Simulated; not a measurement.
# Ti2O4, PBE with spin-orbit coupling: a self-consistent calculation at fixed positions

Program: an electronic-structure code (development build), plane waves with its own PAW datasets. The cell is strained, with displaced atoms. It was generated, and needn't be a real material.

## Input

Lengths are in Å, energies in eV and positions fractional. Keys for the starting density, mixing and convergence are left out.

```yaml
crystal:
  lattice:
    - [-1.90934849, 1.93901574, 4.68554528]
    - [1.94432874, -1.85524431, 4.66615194]
    - [1.92952078, 1.8754166, -4.65224812]
  atoms:
    - { symbol: Ti, position: [0.01469825, 0.99702265, 0.01245756], spin: 1, spin_axis: [0.35902, 0.34896, -0.86564] }
    - { symbol: Ti, position: [0.74670745, 0.25615668, 0.48573138], spin: 1, spin_axis: [0.35902, 0.34896, -0.86564] }
    - { symbol: O, position: [0.15372719, 0.18558491, 0.9776604] }
    - { symbol: O, position: [0.93440784, 0.43843139, 0.5124567] }
    - { symbol: O, position: [0.53608688, 0.05935052, 0.43944661] }
    - { symbol: O, position: [0.83258807, 0.80915017, 0.99805262] }
kpoints:
  mp_grid: { grid: [5, 5, 7], shift: [0.0, 0.5, 0.0] }
magnetization:
  noncollinear: true
  spin_orbit: true
scf:
  occupations: { method: fermi_dirac, width: 0.0244 }
hamiltonian:
  pseudopotentials: { kind: paw_fr }
  xc: pbe
basis:
  ecutwfc: 420
```

## Result

- Free energy: -7272.2005 eV per cell, -1212.0334 eV per atom (its zero depends on the PAW datasets)
- Energy extrapolated to zero smearing: -7272.2005 eV per cell
- Valence electrons: 48
- k-points at the start of the run: 175
- Spin: spinor wavefunctions, with every site's spin moment under 0.01 μB

Electrons near each atom are the smooth valence density's integral over a sphere (radii in Å: Ti 1.40, O 0.95). The spheres may overlap, only waves up to 11 Å⁻¹ are summed, and the values aren't ionic charges.

| Atom | Electrons |
|---|---|
| Ti 1 | 13.15 |
| Ti 2 | 13.30 |
| O 3 | 5.89 |
| O 4 | 5.98 |
| O 5 | 5.91 |
| O 6 | 5.93 |

Long-wave Fourier components of the smooth valence density, as its integral over the cell times exp(-iG·r), in electrons:

| h k l | d, Å | Re | Im |
|---|---|---|---|
| 1 1 -1 | 4.675 | -0.34 | 0.79 |
| 0 1 0 | 3.588 | 11.6 | -11.6 |
| 1 0 -1 | 3.570 | 12.0 | -13.5 |
| 1 0 0 | 3.553 | 12.9 | 10.6 |
| 0 1 -1 | 3.510 | 12.9 | 14.1 |
| 0 0 1 | 2.732 | 0.28 | -1.74 |
| 1 -1 0 | 2.704 | -0.11 | -1.62 |
| 1 2 -1 | 2.437 | -0.85 | -1.39 |
| 2 1 -1 | 2.434 | -2.58 | 0.65 |
| 2 1 -2 | 2.420 | -1.37 | -1.42 |
| 1 2 -2 | 2.393 | -1.15 | 2.91 |
| 1 1 0 | 2.377 | 1.66 | -1.40 |
| 2 0 -1 | 2.348 | 3.16 | -1.12 |
| 1 1 -2 | 2.341 | 3.55 | 0.43 |

This state isn't known to be the ground state.
